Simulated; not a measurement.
# Ba2Cl2B2F7, r2SCAN: a self-consistent calculation at fixed positions

Program: an electronic-structure code (development build), plane waves with its own PAW datasets. The cell is a crystal's, with a point defect. It was generated, and needn't be a real material.

## Input

Lengths are in Å, energies in eV and positions fractional. Keys for the starting density, mixing and convergence are left out.

```yaml
crystal:
  lattice:
    - [5.284548, 0.024765, 0.035869]
    - [0.044296, 9.260352, -0.091604]
    - [0.03248, -0.046375, 4.732372]
  atoms:
    - { symbol: Ba, position: [0.98201, 0.711948, 0.984513] }
    - { symbol: Ba, position: [0.485339, 0.295281, 0.443597] }
    - { symbol: Cl, position: [0.48863, 0.510505, 0.015616] }
    - { symbol: Cl, position: [0.009417, 0.477946, 0.477051] }
    - { symbol: B, position: [0.509882, 0.863844, 0.436057] }
    - { symbol: B, position: [0.004838, 0.119411, 0.895976] }
    - { symbol: F, position: [0.514021, 0.858806, 0.079161] }
    - { symbol: F, position: [0.98716, 0.140368, 0.606236] }
    - { symbol: F, position: [0.278777, 0.814959, 0.493922] }
    - { symbol: F, position: [0.717496, 0.807916, 0.464886] }
    - { symbol: F, position: [0.781764, 0.19332, 0.970892] }
    - { symbol: F, position: [0.51274, 0.008736, 0.478027] }
    - { symbol: F, position: [0.016723, 0.971179, 0.96812] }
kpoints:
  mp_grid: { grid: [4, 2, 4], shift: [0.5, 0.5, 0.0] }
magnetization:
  spin_polarized: false
scf:
  occupations: { method: cold, width: 0.0365 }
  lower_state_search: "off"
hamiltonian:
  pseudopotentials: { kind: paw }
  xc: r2scan
basis:
  ecutwfc: 500
```

## Result

- Free energy: -20095.0901 eV per cell, -1545.7762 eV per atom (its zero depends on the PAW datasets)
- Energy extrapolated to zero smearing: -20095.0904 eV per cell
- Valence electrons: 89
- k-points at the start of the run: 16
- Spin: not polarised

Electrons near each atom are the smooth valence density's integral over a sphere (radii in Å: Ba 1.40, Cl 1.28, B 1.15, F 0.96). The spheres may overlap, only waves up to 11 Å⁻¹ are summed, and the values aren't ionic charges.

| Atom | Electrons |
|---|---|
| Ba 1 | 7.31 |
| Ba 2 | 7.31 |
| Cl 3 | 6.27 |
| Cl 4 | 6.26 |
| B 5 | 6.96 |
| B 6 | 5.00 |
| F 7 | 6.76 |
| F 8 | 6.85 |
| F 9 | 6.90 |
| F 10 | 7.00 |
| F 11 | 6.85 |
| F 12 | 6.91 |
| F 13 | 6.85 |

Long-wave Fourier components of the smooth valence density, as its integral over the cell times exp(-iG·r), in electrons:

| h k l | d, Å | Re | Im |
|---|---|---|---|
| 0 1 0 | 9.259 | 15.9 | 6.87 |
| 1 0 0 | 5.284 | -1.26 | 6.61 |
| 0 0 1 | 4.731 | -5.37 | -1.65 |
| 0 2 0 | 4.629 | -3.93 | 7.41 |
| 1 1 0 | 4.608 | 4.31 | -1.10 |
| 1 -1 0 | 4.570 | -4.69 | 7.32 |
| 0 1 -1 | 4.247 | -8.56 | -1.11 |
| 0 1 1 | 4.180 | 4.24 | 4.11 |
| 1 0 1 | 3.549 | 7.31 | 17.6 |
| 1 0 -1 | 3.501 | 7.27 | -6.54 |
| 1 2 0 | 3.499 | 4.97 | -22.0 |
| 1 -2 0 | 3.466 | -4.27 | 10.7 |
| 0 2 -1 | 3.342 | -6.59 | -7.72 |
| 1 -1 1 | 3.323 | 8.26 | 3.32 |

This state isn't known to be the ground state.
